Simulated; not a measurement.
# TeZr, a composed functional: a self-consistent calculation at fixed positions

Program: an electronic-structure code (development build), plane waves with its own PAW datasets. The cell matches entry 1540993 of the Crystallography Open Database, at 1.035 times its volume per atom.

## Input

Lengths are in Å, energies in eV and positions fractional. Keys for the starting density, mixing and convergence are left out.

```yaml
crystal:
  lattice:
    - [3.80318917, 0.0, 0.0]
    - [-1.90159459, 3.29366297, 0.0]
    - [0.0, 0.0, 3.90433782]
  atoms:
    - { symbol: Te, position: [0.0, 0.0, 0.0] }
    - { symbol: Zr, position: [0.3333, 0.6667, 0.5] }
kpoints:
  mp_grid: { grid: [6, 6, 5], shift: [0.0, 0.0, 0.5] }
magnetization:
  spin_polarized: false
scf:
  occupations: { method: fermi_dirac }
  lower_state_search: "off"
hamiltonian:
  pseudopotentials: { kind: paw }
  xc: { exchange: { rpbe: 0.89, slater: 0.11 }, correlation: lyp }
basis:
  ecutwfc: 420
```

## Result

- Free energy: -11133.6307 eV per cell, -5566.8153 eV per atom (its zero depends on the PAW datasets)
- Energy extrapolated to zero smearing: -11133.6242 eV per cell
- Valence electrons: 28
- k-points at the start of the run: 39
- Spin: not polarised

Electrons near each atom are the smooth valence density's integral over a sphere (radii in Å: Te 1.40, Zr 1.40). The spheres may overlap, only waves up to 11 Å⁻¹ are summed, and the values aren't ionic charges.

| Atom | Electrons |
|---|---|
| Te 1 | 14.35 |
| Zr 2 | 10.02 |

Long-wave Fourier components of the smooth valence density, as its integral over the cell times exp(-iG·r), in electrons:

| h k l | d, Å | Re | Im |
|---|---|---|---|
| 0 0 1 | 3.904 | 3.73 | 0.00 |
| 0 1 0 | 3.294 | 6.86 | 5.60 |
| 1 0 0 | 3.294 | 6.86 | -5.60 |
| 1 -1 0 | 3.294 | 6.86 | 5.59 |
| 1 0 1 | 2.518 | 10.3 | 4.01 |
| 1 0 -1 | 2.518 | 10.3 | 4.01 |
| 0 1 1 | 2.518 | 10.3 | -4.01 |
| 0 1 -1 | 2.518 | 10.3 | -4.01 |
| 1 -1 1 | 2.518 | 10.3 | -4.01 |
| 1 -1 -1 | 2.518 | 10.3 | -4.01 |
| 0 0 2 | 1.952 | 8.82 | 0.00 |
| 1 1 0 | 1.902 | 8.44 | 0.00 |
| 1 -2 0 | 1.902 | 8.44 | 0.00 |
| 2 -1 0 | 1.902 | 8.44 | 0.00 |

This state isn't known to be the ground state.
